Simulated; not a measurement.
# MnCl2, PBE +U with spin-orbit coupling: a self-consistent calculation at fixed positions

Program: an electronic-structure code (development build), plane waves with its own PAW datasets. The cell is a known structure type with other elements put in, then strained and with its atoms displaced. It was generated, and needn't be a real material.

## Input

Lengths are in Å, energies in eV and positions fractional. Keys for the starting density, mixing and convergence are left out.

```yaml
crystal:
  lattice:
    - [3.776358, 0.015715, -0.03007]
    - [-1.874569, 3.219079, -0.044905]
    - [-0.056966, -2.261523, 6.146937]
  atoms:
    - { symbol: Mn, position: [0.002119, 0.979809, 0.98964], spin: 4.5, spin_axis: [-0.0087, -0.34527, 0.93846] }
    - { symbol: Cl, position: [0.240072, 0.49409, 0.746942] }
    - { symbol: Cl, position: [0.768668, 0.509872, 0.238382] }
kpoints:
  mp_grid: { grid: [6, 6, 3], shift: [0.0, 0.0, 0.0] }
magnetization:
  noncollinear: true
  spin_orbit: true
scf:
  occupations: { method: methfessel_paxton, width: 0.1989 }
hamiltonian:
  pseudopotentials: { kind: paw_fr }
  xc: pbe
  hubbard:
    sites: [{ species: Mn, l: d, u_eff: 6.79 }]
    projectors: all-electron-ortho-atomic
basis:
  ecutwfc: 420
```

## Result

- Free energy: -6060.3524 eV per cell, -2020.1175 eV per atom (its zero depends on the PAW datasets)
- Energy extrapolated to zero smearing: -6060.3524 eV per cell
- Valence electrons: 29
- k-points at the start of the run: 108
- Spin: spinor wavefunctions
- Total spin moment of the cell: about (0.0, -1.7, 4.7) μB

Electrons near each atom are the smooth valence density's integral over a sphere (radii in Å: Mn 1.40, Cl 1.28). The spheres may overlap, only waves up to 11 Å⁻¹ are summed, and the values aren't ionic charges. The spin moments are the program's own, under a smooth weight round each atom that overlaps its neighbours', so an atom can show some of a neighbour's spin and they needn't add up to the total.

| Atom | Electrons | Spin moment (x, y, z), μB |
|---|---|---|
| Mn 1 | 13.65 | -0.04, -1.51, 4.10 |
| Cl 2 | 6.23 | 0.00, -0.02, 0.06 |
| Cl 3 | 6.22 | 0.00, -0.02, 0.06 |

Eigenvalues of the Hubbard occupation matrices (spin and orbital together):

- Mn 1 3d: 0.01 0.01 0.01 0.06 0.06 1.00 1.00 1.00 1.00 1.00

Long-wave Fourier components of the smooth valence density, as the integral over the cell of the density times exp(-iG·r), in electrons:

| h k l | d, Å | Re | Im |
|---|---|---|---|
| 0 0 1 | 6.103 | 13.5 | 0.87 |
| 1 0 0 | 3.201 | 11.3 | -0.16 |
| 0 1 -1 | 3.196 | 9.96 | 0.69 |
| 1 -1 0 | 3.195 | 10.1 | -1.47 |
| 1 0 -1 | 3.111 | 3.08 | -0.28 |
| 1 -1 1 | 3.065 | 3.07 | -1.01 |
| 0 0 2 | 3.052 | 3.14 | 0.69 |
| 0 1 0 | 3.008 | 3.12 | 1.40 |
| 0 1 -2 | 2.683 | 15.4 | -0.64 |
| 1 -1 -1 | 2.642 | 15.0 | -2.28 |
| 1 0 1 | 2.621 | 15.1 | 0.60 |
| 1 0 -2 | 2.479 | 8.15 | -1.20 |
| 1 -1 2 | 2.436 | 8.78 | -0.11 |
| 0 1 1 | 2.378 | 8.63 | 1.69 |

This state isn't known to be the ground state.
